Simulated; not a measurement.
# Th4Se4, r2SCAN50: a self-consistent calculation at fixed positions

Program: an electronic-structure code (development build), plane waves with its own PAW datasets. The cell is a known structure type with other elements put in, then strained and with its atoms displaced. It was generated, and needn't be a real material.

## Input

Lengths are in Å, energies in eV and positions fractional. Keys for the starting density, mixing and convergence are left out.

```yaml
crystal:
  lattice:
    - [-4.083318, 4.08342, 3.549658]
    - [4.083015, -4.083479, 3.549377]
    - [4.083427, 4.083588, -3.549726]
  atoms:
    - { symbol: Th, position: [0.24329, 0.252901, 0.003303] }
    - { symbol: Th, position: [0.783164, 0.761534, 0.010254] }
    - { symbol: Th, position: [0.752812, 0.237508, 0.528306] }
    - { symbol: Th, position: [0.239977, 0.768011, 0.539571] }
    - { symbol: Se, position: [0.679891, 0.185168, 0.858386] }
    - { symbol: Se, position: [0.176965, 0.331088, 0.496196] }
    - { symbol: Se, position: [0.290441, 0.808983, 0.149491] }
    - { symbol: Se, position: [0.83936, 0.684874, 0.511606] }
kpoints:
  mp_grid: { grid: [2, 2, 2], shift: [0, 0, 0] }
magnetization:
  spin_polarized: false
scf:
  occupations: { method: fermi_dirac }
hamiltonian:
  pseudopotentials: { kind: paw }
  xc: r2scan50
basis:
  ecutwfc: 500
```

## Result

The hybrid ran on the mesh above. Its free energy and density were then corrected to a 4×4×3 mesh, by adding the change that an r2SCAN run showed between the two meshes.

- Free energy: -74863.9684 eV per cell, -9357.9960 eV per atom (its zero depends on the PAW datasets)
- Valence electrons: 112
- k-points at the start of the run: 8
- Spin: not polarised

Electrons near each atom are the smooth valence density's integral over a sphere (radii in Å: Th 1.40, Se 1.40). The spheres may overlap, only waves up to 11 Å⁻¹ are summed, and the values aren't ionic charges.

| Atom | Electrons |
|---|---|
| Th 1 | 8.38 |
| Th 2 | 8.37 |
| Th 3 | 8.68 |
| Th 4 | 8.79 |
| Se 5 | 15.42 |
| Se 6 | 15.23 |
| Se 7 | 15.16 |
| Se 8 | 15.36 |

Long-wave Fourier components of the smooth valence density, as the integral over the cell of the density times exp(-iG·r), in electrons:

| h k l | d, Å | Re | Im |
|---|---|---|---|
| 0 0 1 | 5.775 | -10.8 | 3.26 |
| 1 -1 0 | 5.775 | -12.4 | -3.53 |
| 1 0 -1 | 5.358 | 3.01 | 1.76 |
| 0 1 -1 | 5.358 | -1.35 | -1.22 |
| 1 0 0 | 5.358 | 6.94 | -1.74 |
| 0 1 0 | 5.357 | 0.20 | 0.71 |
| 1 -1 1 | 4.083 | -5.59 | -3.56 |
| 1 -1 -1 | 4.083 | -6.14 | 1.23 |
| 1 1 -1 | 3.550 | 27.9 | -0.06 |
| 0 1 -2 | 3.248 | -34.9 | -1.32 |
| 1 0 -2 | 3.248 | 33.5 | 3.50 |
| 2 -1 0 | 3.248 | 30.2 | -0.38 |
| 1 0 1 | 3.248 | -32.8 | -0.65 |
| 2 -1 -1 | 3.248 | -32.1 | -1.62 |

This state isn't known to be the ground state.
